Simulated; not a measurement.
# RuNb, a composed functional: a self-consistent calculation at fixed positions

Program: an electronic-structure code (development build), plane waves with its own PAW datasets. The cell is a known structure type with other elements put in, at an estimated volume. It was generated, and needn't be a real material.

## Input

Lengths are in Å, energies in eV and positions fractional. Keys for the starting density, mixing and convergence are left out.

```yaml
crystal:
  lattice:
    - [3.051592, 0.0, 0.0]
    - [0.0, 3.051592, 0.0]
    - [0.0, 0.0, 3.185615]
  atoms:
    - { symbol: Ru, position: [0.0, 0.0, 0.0] }
    - { symbol: Nb, position: [0.5, 0.5, 0.5] }
kpoints:
  mp_grid: { grid: [6, 6, 6], shift: [0.5, 0.5, 0.5] }
magnetization:
  spin_polarized: false
scf:
  occupations: { method: fermi_dirac }
  lower_state_search: "off"
hamiltonian:
  pseudopotentials: { kind: paw }
  xc: { exchange: b88, correlation: lyp }
basis:
  ecutwfc: 420
```

## Result

- Free energy: -10457.6704 eV per cell, -5228.8352 eV per atom (its zero depends on the PAW datasets)
- Energy extrapolated to zero smearing: -10457.6254 eV per cell
- Valence electrons: 29
- k-points at the start of the run: 18
- Spin: not polarised

Electrons near each atom are the smooth valence density's integral over a sphere (radii in Å: Ru 1.40, Nb 1.40). The spheres may overlap, only waves up to 11 Å⁻¹ are summed, and the values aren't ionic charges.

| Atom | Electrons |
|---|---|
| Ru 1 | 15.54 |
| Nb 2 | 11.68 |

Long-wave Fourier components of the smooth valence density, as its integral over the cell times exp(-iG·r), in electrons:

| h k l | d, Å | Re | Im |
|---|---|---|---|
| 0 0 1 | 3.186 | 2.96 | 0.00 |
| 0 1 0 | 3.052 | 2.91 | 0.00 |
| 1 0 0 | 3.052 | 2.91 | 0.00 |
| 0 1 1 | 2.204 | 11.1 | 0.00 |
| 0 1 -1 | 2.204 | 11.1 | 0.00 |
| 1 0 1 | 2.204 | 11.1 | 0.00 |
| 1 0 -1 | 2.204 | 11.1 | 0.00 |
| 1 1 0 | 2.158 | 10.8 | 0.00 |
| 1 -1 0 | 2.158 | 10.8 | 0.00 |
| 1 1 1 | 1.786 | 1.72 | 0.00 |
| 1 1 -1 | 1.786 | 1.72 | 0.00 |
| 1 -1 1 | 1.786 | 1.72 | 0.00 |
| 1 -1 -1 | 1.786 | 1.72 | 0.00 |
| 0 0 2 | 1.593 | 5.74 | 0.00 |

This state isn't known to be the ground state.
